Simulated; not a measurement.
# Pd4O4, PBE with spin-orbit coupling: a self-consistent calculation at fixed positions

Program: an electronic-structure code (development build), plane waves with its own PAW datasets. The cell is strained, with displaced atoms. It was generated, and needn't be a real material.

## Input

Lengths are in Å, energies in eV and positions fractional. Keys for the starting density, mixing and convergence are left out.

```yaml
crystal:
  lattice:
    - [5.945865, 2.885733, 0.068566]
    - [-0.145877, 6.06322, 0.103363]
    - [0.014633, 0.089582, 5.058128]
  atoms:
    - { symbol: Pd, position: [0.00666, 0.011909, 0.995575] }
    - { symbol: Pd, position: [0.002017, 0.476573, 0.011571] }
    - { symbol: Pd, position: [0.494142, 0.259859, 0.00731] }
    - { symbol: Pd, position: [0.498099, 0.761936, 0.0392] }
    - { symbol: O, position: [0.236538, 0.103827, 0.448987] }
    - { symbol: O, position: [0.257937, 0.622852, 0.516267] }
    - { symbol: O, position: [0.743759, 0.415586, 0.494279] }
    - { symbol: O, position: [0.75541, 0.871162, 0.507958] }
kpoints:
  mp_grid: { grid: [3, 3, 4], shift: [0.0, 0.0, 0.5] }
magnetization:
  noncollinear: true
  spin_orbit: true
scf:
  occupations: { method: fermi_dirac, width: 0.0228 }
hamiltonian:
  pseudopotentials: { kind: paw_fr }
  xc: pbe
basis:
  ecutwfc: 420
```

## Result

- Free energy: -30142.2998 eV per cell, -3767.7875 eV per atom (its zero depends on the PAW datasets)
- Energy extrapolated to zero smearing: -30142.2768 eV per cell
- Valence electrons: 96
- k-points at the start of the run: 18
- Spin: spinor wavefunctions, with every site's spin moment under 0.01 μB

Electrons near each atom are the smooth valence density's integral over a sphere (radii in Å: Pd 1.40, O 0.95). The spheres may overlap, only waves up to 11 Å⁻¹ are summed, and the values aren't ionic charges.

| Atom | Electrons |
|---|---|
| Pd 1 | 16.69 |
| Pd 2 | 16.69 |
| Pd 3 | 16.69 |
| Pd 4 | 16.67 |
| O 5 | 5.12 |
| O 6 | 5.11 |
| O 7 | 5.11 |
| O 8 | 5.11 |

Long-wave Fourier components of the smooth valence density, as the integral over the cell of the density times exp(-iG·r), in electrons:

| h k l | d, Å | Re | Im |
|---|---|---|---|
| 1 0 0 | 6.013 | 0.16 | -1.64 |
| 0 1 0 | 5.517 | -0.19 | -1.79 |
| 1 1 0 | 5.306 | -0.37 | -5.42 |
| 0 0 1 | 5.056 | 38.6 | -6.15 |
| 1 0 1 | 3.883 | -0.93 | 1.47 |
| 1 0 -1 | 3.857 | 1.42 | -4.86 |
| 0 1 1 | 3.782 | 1.89 | -5.20 |
| 1 1 1 | 3.724 | -5.35 | 0.69 |
| 0 1 -1 | 3.675 | -0.03 | -4.85 |
| 1 1 -1 | 3.600 | 3.88 | -4.10 |
| 1 -1 0 | 3.420 | 1.64 | 1.51 |
| 2 1 0 | 3.271 | 0.00 | -5.35 |
| 1 2 0 | 3.027 | 29.1 | -1.08 |
| 2 0 0 | 3.007 | 29.1 | -0.47 |

A later search on this cell and these settings reached a state 255 meV per atom lower, so the state above isn't the ground state.
